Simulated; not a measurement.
# Cu4Sb4S8, PBEsol: a self-consistent calculation at fixed positions

Program: an electronic-structure code (development build), plane waves with its own PAW datasets. The cell matches entry 9003580 of the Crystallography Open Database, at 1.043 times its volume per atom.

## Input

Lengths are in Å, energies in eV and positions fractional. Keys for the starting density, mixing and convergence are left out.

```yaml
crystal:
  lattice:
    - [6.1036609, 0.0, 0.0]
    - [0.0, 3.84982985, 0.0]
    - [0.0, 0.0, 14.70132348]
  atoms:
    - { symbol: Cu, position: [0.7478, 0.75, 0.1724] }
    - { symbol: Cu, position: [0.7522, 0.25, 0.6724] }
    - { symbol: Cu, position: [0.2478, 0.75, 0.3276] }
    - { symbol: Cu, position: [0.2522, 0.25, 0.8276] }
    - { symbol: Sb, position: [0.226, 0.25, 0.06333] }
    - { symbol: Sb, position: [0.274, 0.75, 0.56333] }
    - { symbol: Sb, position: [0.726, 0.25, 0.43667] }
    - { symbol: Sb, position: [0.774, 0.75, 0.93667] }
    - { symbol: S, position: [0.6221, 0.25, 0.095] }
    - { symbol: S, position: [0.8779, 0.75, 0.595] }
    - { symbol: S, position: [0.1221, 0.25, 0.405] }
    - { symbol: S, position: [0.3779, 0.75, 0.905] }
    - { symbol: S, position: [0.1294, 0.75, 0.1756] }
    - { symbol: S, position: [0.3706, 0.25, 0.6756] }
    - { symbol: S, position: [0.6294, 0.75, 0.3244] }
    - { symbol: S, position: [0.8706, 0.25, 0.8244] }
kpoints:
  mp_grid: { grid: [3, 5, 2], shift: [0.5, 0.5, 0.0] }
magnetization:
  spin_polarized: false
scf:
  occupations: { method: fermi_dirac, width: 0.1149 }
  lower_state_search: "off"
hamiltonian:
  pseudopotentials: { kind: paw }
  xc: pbesol
basis:
  ecutwfc: 420
```

## Result

- Free energy: -59070.7656 eV per cell, -3691.9229 eV per atom (its zero depends on the PAW datasets)
- Energy extrapolated to zero smearing: -59070.7559 eV per cell
- Valence electrons: 184
- k-points at the start of the run: 12
- Spin: not polarised

Electrons near each atom are the smooth valence density's integral over a sphere (radii in Å: Cu 1.40, Sb 1.40, S 1.32). The spheres may overlap, only waves up to 11 Å⁻¹ are summed, and the values aren't ionic charges.

| Atom | Electrons |
|---|---|
| Cu 1 | 18.61 |
| Cu 2 | 18.61 |
| Cu 3 | 18.61 |
| Cu 4 | 18.61 |
| Sb 5 | 12.95 |
| Sb 6 | 12.95 |
| Sb 7 | 12.95 |
| Sb 8 | 12.95 |
| S 9 | 5.33 |
| S 10 | 5.33 |
| S 11 | 5.33 |
| S 12 | 5.33 |
| S 13 | 5.32 |
| S 14 | 5.32 |
| S 15 | 5.32 |
| S 16 | 5.32 |

Long-wave Fourier components of the smooth valence density, as its integral over the cell times exp(-iG·r), in electrons:

| h k l | d, Å | Re | Im |
|---|---|---|---|
| 0 0 2 | 7.351 | -7.77 | 0.00 |
| 1 0 1 | 5.637 | 0.95 | 0.00 |
| 1 0 -1 | 5.637 | 0.95 | 0.00 |
| 1 0 2 | 4.696 | 24.2 | 0.00 |
| 1 0 -2 | 4.696 | -24.2 | 0.00 |
| 1 0 3 | 3.821 | -4.13 | 0.00 |
| 1 0 -3 | 3.821 | -4.13 | 0.00 |
| 0 1 1 | 3.724 | 44.7 | 0.00 |
| 0 1 -1 | 3.724 | -44.7 | 0.00 |
| 0 0 4 | 3.675 | -38.1 | 0.00 |
| 1 1 1 | 3.179 | -51.3 | 0.00 |
| 1 1 -1 | 3.179 | -51.3 | 0.00 |
| 1 -1 1 | 3.179 | 51.3 | 0.00 |
| 1 -1 -1 | 3.179 | 51.3 | 0.00 |

This state isn't known to be the ground state.
